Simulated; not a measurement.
# LuCo5, revPBE: a self-consistent calculation at fixed positions

Program: an electronic-structure code (development build), plane waves with its own PAW datasets. The cell is a known structure type with other elements put in, at an estimated volume. It was generated, and needn't be a real material.

## Input

Lengths are in Å, energies in eV and positions fractional. Keys for the starting density, mixing and convergence are left out.

```yaml
crystal:
  lattice:
    - [0.0, 3.346582, 3.346582]
    - [3.346582, 0.0, 3.346582]
    - [3.346582, 3.346582, 0.0]
  atoms:
    - { symbol: Lu, position: [0.0, 0.0, 0.0] }
    - { symbol: Co, position: [0.625, 0.625, 0.625] }
    - { symbol: Co, position: [0.125, 0.625, 0.625] }
    - { symbol: Co, position: [0.625, 0.625, 0.125] }
    - { symbol: Co, position: [0.625, 0.125, 0.625] }
    - { symbol: Co, position: [0.25, 0.25, 0.25] }
kpoints:
  mp_grid: { grid: [5, 5, 5], shift: [0.0, 0.0, 0.0] }
magnetization:
  spin_polarized: false
scf:
  occupations: { method: gaussian, width: 0.2286 }
  lower_state_search: "off"
hamiltonian:
  pseudopotentials: { kind: paw }
  xc: revpbe
basis:
  ecutwfc: 420
```

## Result

- Free energy: -40388.5404 eV per cell, -6731.4234 eV per atom (its zero depends on the PAW datasets)
- Energy extrapolated to zero smearing: -40388.3156 eV per cell
- Valence electrons: 110
- k-points at the start of the run: 10
- Spin: not polarised

Electrons near each atom are the smooth valence density's integral over a sphere (radii in Å: Lu 1.40, Co 1.39). The spheres may overlap, only waves up to 11 Å⁻¹ are summed, and the values aren't ionic charges.

| Atom | Electrons |
|---|---|
| Lu 1 | 23.21 |
| Co 2 | 16.99 |
| Co 3 | 16.99 |
| Co 4 | 16.99 |
| Co 5 | 16.99 |
| Co 6 | 16.46 |

Long-wave Fourier components of the smooth valence density, as the integral over the cell of the density times exp(-iG·r), in electrons:

| h k l | d, Å | Re | Im |
|---|---|---|---|
| 0 0 1 | 3.864 | -0.28 | 5.83 |
| 0 1 0 | 3.864 | -0.28 | 5.83 |
| 1 0 0 | 3.864 | -0.28 | 5.83 |
| 1 1 1 | 3.864 | -0.28 | -5.83 |
| 0 1 1 | 3.347 | 5.02 | 0.00 |
| 1 0 1 | 3.347 | 5.02 | 0.00 |
| 1 1 0 | 3.347 | 5.02 | 0.00 |
| 0 1 -1 | 2.366 | 25.5 | 0.00 |
| 1 0 -1 | 2.366 | 25.5 | 0.00 |
| 1 2 1 | 2.366 | 25.5 | 0.00 |
| 1 -1 0 | 2.366 | 25.5 | 0.00 |
| 2 1 1 | 2.366 | 25.5 | 0.00 |
| 1 1 2 | 2.366 | 25.5 | 0.00 |
| 0 2 1 | 2.018 | 26.2 | 23.2 |

This state isn't known to be the ground state. Spin polarisation was switched off, and a magnetic state may lie much lower.
